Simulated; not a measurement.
# Tl2Se4Al2, PBE: a self-consistent calculation at fixed positions

Program: an electronic-structure code (development build), plane waves with its own PAW datasets. The cell is strained, with displaced atoms. It was generated, and needn't be a real material.

## Input

Lengths are in Å, energies in eV and positions fractional. Keys for the starting density, mixing and convergence are left out.

```yaml
crystal:
  lattice:
    - [-0.077668, 0.112494, 6.630763]
    - [4.111634, -4.207064, 3.193152]
    - [4.087145, 4.104907, -3.292996]
  atoms:
    - { symbol: Tl, position: [0.260369, 0.01714, 0.02958] }
    - { symbol: Tl, position: [0.778856, 0.010594, 0.020645] }
    - { symbol: Se, position: [0.730489, 0.486952, 0.890886] }
    - { symbol: Se, position: [0.216993, 0.142642, 0.544441] }
    - { symbol: Se, position: [0.314276, 0.50386, 0.179521] }
    - { symbol: Se, position: [0.807393, 0.876246, 0.528738] }
    - { symbol: Al, position: [0.726575, 0.557084, 0.490953] }
    - { symbol: Al, position: [0.279906, 0.472007, 0.501437] }
kpoints:
  mp_grid: { grid: [4, 3, 3], shift: [0.0, 0.0, 0.5] }
magnetization:
  spin_polarized: false
scf:
  occupations: { method: fermi_dirac }
  lower_state_search: "off"
hamiltonian:
  pseudopotentials: { kind: paw }
  xc: pbe
basis:
  ecutwfc: 420
```

## Result

- Free energy: -45843.3249 eV per cell, -5730.4156 eV per atom (its zero depends on the PAW datasets)
- Energy extrapolated to zero smearing: -45843.3241 eV per cell
- Valence electrons: 96
- k-points at the start of the run: 19
- Spin: not polarised

Electrons near each atom are the smooth valence density's integral over a sphere (radii in Å: Tl 1.40, Se 1.40, Al 1.40). The spheres may overlap, only waves up to 11 Å⁻¹ are summed, and the values aren't ionic charges.

| Atom | Electrons |
|---|---|
| Tl 1 | 11.15 |
| Tl 2 | 11.15 |
| Se 3 | 14.84 |
| Se 4 | 14.88 |
| Se 5 | 15.01 |
| Se 6 | 14.95 |
| Al 7 | 1.81 |
| Al 8 | 1.85 |

Long-wave Fourier components of the smooth valence density, as its integral over the cell times exp(-iG·r), in electrons:

| h k l | d, Å | Re | Im |
|---|---|---|---|
| 0 1 0 | 5.944 | 8.42 | -3.52 |
| 0 0 1 | 5.803 | 6.82 | -0.74 |
| 1 0 0 | 5.294 | 1.24 | 0.33 |
| 1 0 -1 | 5.212 | 9.84 | 0.03 |
| 1 1 -1 | 5.124 | -0.27 | -0.58 |
| 1 1 0 | 5.095 | -5.44 | 0.86 |
| 0 1 -1 | 4.210 | -14.2 | -6.16 |
| 0 1 1 | 4.098 | -10.5 | 2.89 |
| 1 -1 0 | 3.344 | 27.6 | -1.17 |
| 2 1 -1 | 3.313 | 28.5 | 2.56 |
| 1 -1 -1 | 3.295 | -34.5 | -5.06 |
| 1 0 1 | 3.263 | -24.3 | 9.02 |
| 1 2 -1 | 3.228 | 34.1 | 2.39 |
| 1 1 -2 | 3.210 | -29.7 | -10.5 |

This state isn't known to be the ground state.
